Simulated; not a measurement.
# Nb2C2, a composed functional: a self-consistent calculation at fixed positions

Program: an electronic-structure code (development build), plane waves with its own PAW datasets. The cell is strained, with displaced atoms. It was generated, and needn't be a real material.

## Input

Lengths are in Å, energies in eV and positions fractional. Keys for the starting density, mixing and convergence are left out.

```yaml
crystal:
  lattice:
    - [-2.157149, 4.248998, 2.137267]
    - [2.174947, 0.004183, 2.146699]
    - [2.190766, 2.147126, -0.011636]
  atoms:
    - { symbol: Nb, position: [0.990111, 0.012075, 0.000691], spin: 1.0 }
    - { symbol: Nb, position: [0.48214, 0.464166, 0.017082], spin: -1.0 }
    - { symbol: C, position: [0.247877, 0.744978, 0.488488] }
    - { symbol: C, position: [0.751615, 0.247824, 0.512612] }
kpoints:
  mp_grid: { grid: [2, 4, 4], shift: [0, 0, 0] }
magnetization:
  spin_polarized: true
scf:
  occupations: { method: fermi_dirac }
hamiltonian:
  pseudopotentials: { kind: paw }
  xc:
    exchange: hjs_pbesol
    correlation: pbesol
    exx: { coeff: 0.323, omega: 0.207 }
basis:
  ecutwfc: 420
```

## Result

The hybrid ran on the mesh above. Its free energy and density were then corrected to a 4×7×7 mesh, by adding the change that a PBEsol run showed between the two meshes.

- Free energy: -9535.7161 eV per cell, -2383.9290 eV per atom (its zero depends on the PAW datasets)
- Valence electrons: 34
- k-points at the start of the run: 20
- Spin: collinear
- Total spin moment of the cell: about -0.1 μB

Electrons near each atom are the smooth valence density's integral over a sphere (radii in Å: Nb 1.40, C 1.06). The spheres may overlap, only waves up to 11 Å⁻¹ are summed, and the values aren't ionic charges. The spin moments are the program's own, from other spheres that don't overlap.

| Atom | Electrons | Spin moment, μB |
|---|---|---|
| Nb 1 | 12.12 | -0.03 |
| Nb 2 | 12.08 | -0.02 |
| C 3 | 4.29 | -0.01 |
| C 4 | 4.23 | -0.01 |

Long-wave Fourier components of the smooth valence density, as its integral over the cell times exp(-iG·r), in electrons:

| h k l | d, Å | Re | Im |
|---|---|---|---|
| 1 0 0 | 4.948 | 0.12 | -0.50 |
| 0 1 1 | 2.623 | 0.39 | -1.16 |
| 0 1 0 | 2.595 | 0.10 | -1.73 |
| 1 0 1 | 2.595 | -0.38 | 0.31 |
| 0 0 1 | 2.506 | 6.84 | -0.59 |
| 1 1 1 | 2.488 | 6.66 | 1.05 |
| 1 -1 0 | 2.482 | 6.69 | 0.21 |
| 2 0 0 | 2.474 | 6.56 | 1.83 |
| 1 -1 -1 | 2.178 | 11.6 | 0.53 |
| 1 1 0 | 2.150 | 11.1 | 1.39 |
| 2 0 1 | 2.135 | 11.1 | 0.97 |
| 1 0 -1 | 1.994 | 0.26 | -0.55 |
| 2 -1 0 | 1.969 | -0.11 | 0.72 |
| 2 1 1 | 1.963 | -0.08 | -1.04 |

This state isn't known to be the ground state.
